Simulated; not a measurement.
# O8Cr2K3Be, r2SCAN: a self-consistent calculation at fixed positions

Program: an electronic-structure code (development build), plane waves with its own PAW datasets. The cell is a known structure type with other elements put in, at an estimated volume. It was generated, and needn't be a real material.

## Input

Lengths are in Å, energies in eV and positions fractional. Keys for the starting density, mixing and convergence are left out.

```yaml
crystal:
  lattice:
    - [5.695149, 0.0, 0.0]
    - [-2.847574, 4.932147, 0.0]
    - [0.0, 0.0, 7.313862]
  atoms:
    - { symbol: O, position: [0.1812, 0.8188, 0.3025] }
    - { symbol: O, position: [0.1812, 0.3624, 0.3025] }
    - { symbol: O, position: [0.6376, 0.8188, 0.3025] }
    - { symbol: O, position: [0.8188, 0.1812, 0.6975] }
    - { symbol: O, position: [0.3624, 0.1812, 0.6975] }
    - { symbol: O, position: [0.8188, 0.6376, 0.6975] }
    - { symbol: O, position: [0.33333, 0.66667, 0.0114] }
    - { symbol: O, position: [0.66667, 0.33333, 0.9886] }
    - { symbol: Cr, position: [0.33333, 0.66667, 0.22657] }
    - { symbol: Cr, position: [0.66667, 0.33333, 0.77343] }
    - { symbol: K, position: [0.33333, 0.66667, 0.66767] }
    - { symbol: K, position: [0.66667, 0.33333, 0.33233] }
    - { symbol: Be, position: [0.0, 0.0, 0.5] }
    - { symbol: K, position: [0.0, 0.0, 0.0] }
kpoints:
  mp_grid: { grid: [4, 4, 3], shift: [0.0, 0.0, 0.0] }
magnetization:
  spin_polarized: false
scf:
  occupations: { method: fermi_dirac }
  lower_state_search: "off"
hamiltonian:
  pseudopotentials: { kind: paw }
  xc: r2scan
basis:
  ecutwfc: 500
```

## Result

- Free energy: -16039.1762 eV per cell, -1145.6554 eV per atom (its zero depends on the PAW datasets)
- Energy extrapolated to zero smearing: -16039.0656 eV per cell
- Valence electrons: 105
- k-points at the start of the run: 9
- Spin: not polarised

Electrons near each atom are the smooth valence density's integral over a sphere (radii in Å: O 0.95, Cr 1.40, K 1.40, Be 1.31). The spheres may overlap, only waves up to 11 Å⁻¹ are summed, and the values aren't ionic charges.

| Atom | Electrons |
|---|---|
| O 1 | 5.80 |
| O 2 | 5.80 |
| O 3 | 5.80 |
| O 4 | 5.80 |
| O 5 | 5.80 |
| O 6 | 5.80 |
| O 7 | 5.80 |
| O 8 | 5.80 |
| Cr 9 | 17.85 |
| Cr 10 | 17.85 |
| K 11 | 7.88 |
| K 12 | 7.88 |
| Be 13 | 0.93 |
| K 14 | 7.83 |

Long-wave Fourier components of the smooth valence density, as its integral over the cell times exp(-iG·r), in electrons:

| h k l | d, Å | Re | Im |
|---|---|---|---|
| 0 0 1 | 7.314 | 2.76 | 0.00 |
| 1 0 0 | 4.932 | -14.0 | 0.00 |
| 1 -1 0 | 4.932 | -14.0 | 0.00 |
| 0 1 0 | 4.932 | -14.0 | 0.00 |
| 1 0 1 | 4.089 | -18.6 | 0.00 |
| 1 0 -1 | 4.089 | 21.4 | 0.00 |
| 1 -1 1 | 4.089 | 21.4 | 0.00 |
| 1 -1 -1 | 4.089 | -18.6 | 0.00 |
| 0 1 1 | 4.089 | 21.4 | 0.00 |
| 0 1 -1 | 4.089 | -18.6 | 0.00 |
| 0 0 2 | 3.657 | -33.1 | 0.00 |
| 0 1 2 | 2.938 | 17.9 | 0.00 |
| 0 1 -2 | 2.938 | 3.32 | 0.00 |
| 1 0 2 | 2.938 | 3.32 | 0.00 |

This state isn't known to be the ground state.
